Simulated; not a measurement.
# FeF6Rb2Na, a composed functional: a self-consistent calculation at fixed positions

Program: an electronic-structure code (development build), plane waves with its own PAW datasets. The cell matches entry 1518172 of the Crystallography Open Database, at 0.975 times its volume per atom.

## Input

Lengths are in Å, energies in eV and positions fractional. Keys for the starting density, mixing and convergence are left out.

```yaml
crystal:
  lattice:
    - [0.0, 4.19571765, 4.19571765]
    - [4.19571765, 0.0, 4.19571765]
    - [4.19571765, 4.19571765, 0.0]
  atoms:
    - { symbol: Fe, position: [0.0, 0.0, 0.0] }
    - { symbol: F, position: [0.7716, 0.2284, 0.2284] }
    - { symbol: F, position: [0.2284, 0.7716, 0.2284] }
    - { symbol: F, position: [0.2284, 0.7716, 0.7716] }
    - { symbol: F, position: [0.7716, 0.2284, 0.7716] }
    - { symbol: F, position: [0.2284, 0.2284, 0.7716] }
    - { symbol: F, position: [0.7716, 0.7716, 0.2284] }
    - { symbol: Rb, position: [0.25, 0.25, 0.25] }
    - { symbol: Rb, position: [0.75, 0.75, 0.75] }
    - { symbol: Na, position: [0.5, 0.5, 0.5] }
kpoints:
  mp_grid: { grid: [4, 4, 4], shift: [0.0, 0.0, 0.0] }
magnetization:
  spin_polarized: true
scf:
  occupations: { method: tetrahedron }
hamiltonian:
  pseudopotentials: { kind: paw }
  xc:
    exchange: { pbe: { weight: 1.0, kappa: 1.198, mu: 0.2009 } }
    correlation: pbe
basis:
  ecutwfc: 420
```

## Result

- Free energy: -17339.0372 eV per cell, -1733.9037 eV per atom (its zero depends on the PAW datasets)
- Valence electrons: 85
- k-points at the start of the run: 8
- Spin: collinear
- Total spin moment of the cell: about 5.0 μB

Electrons near each atom are the smooth valence density's integral over a sphere (radii in Å: Fe 1.40, F 0.96, Rb 1.40, Na 1.40). The spheres may overlap, only waves up to 11 Å⁻¹ are summed, and the values aren't ionic charges. The spin moments are the program's own, from other spheres that don't overlap.

| Atom | Electrons | Spin moment, μB |
|---|---|---|
| Fe 1 | 16.28 | 3.89 |
| F 2 | 6.74 | 0.11 |
| F 3 | 6.74 | 0.11 |
| F 4 | 6.74 | 0.11 |
| F 5 | 6.74 | 0.11 |
| F 6 | 6.74 | 0.11 |
| F 7 | 6.74 | 0.11 |
| Rb 8 | 7.48 | 0.00 |
| Rb 9 | 7.48 | 0.00 |
| Na 10 | 8.44 | 0.01 |

Long-wave Fourier components of the smooth valence density, as its integral over the cell times exp(-iG·r), in electrons:

| h k l | d, Å | Re | Im |
|---|---|---|---|
| 0 0 1 | 4.845 | 11.0 | 0.00 |
| 0 1 0 | 4.845 | 11.0 | 0.00 |
| 1 0 0 | 4.845 | 11.0 | 0.00 |
| 1 1 1 | 4.845 | 11.0 | 0.00 |
| 0 1 1 | 4.196 | 21.7 | 0.00 |
| 1 0 1 | 4.196 | 21.7 | 0.00 |
| 1 1 0 | 4.196 | 21.7 | 0.00 |
| 0 1 -1 | 2.967 | 15.8 | 0.00 |
| 1 0 -1 | 2.967 | 15.8 | 0.00 |
| 1 1 2 | 2.967 | 15.8 | 0.00 |
| 1 2 1 | 2.967 | 15.8 | 0.00 |
| 1 -1 0 | 2.967 | 15.8 | 0.00 |
| 2 1 1 | 2.967 | 15.8 | 0.00 |
| 0 1 2 | 2.530 | 2.63 | 0.00 |

This state isn't known to be the ground state.
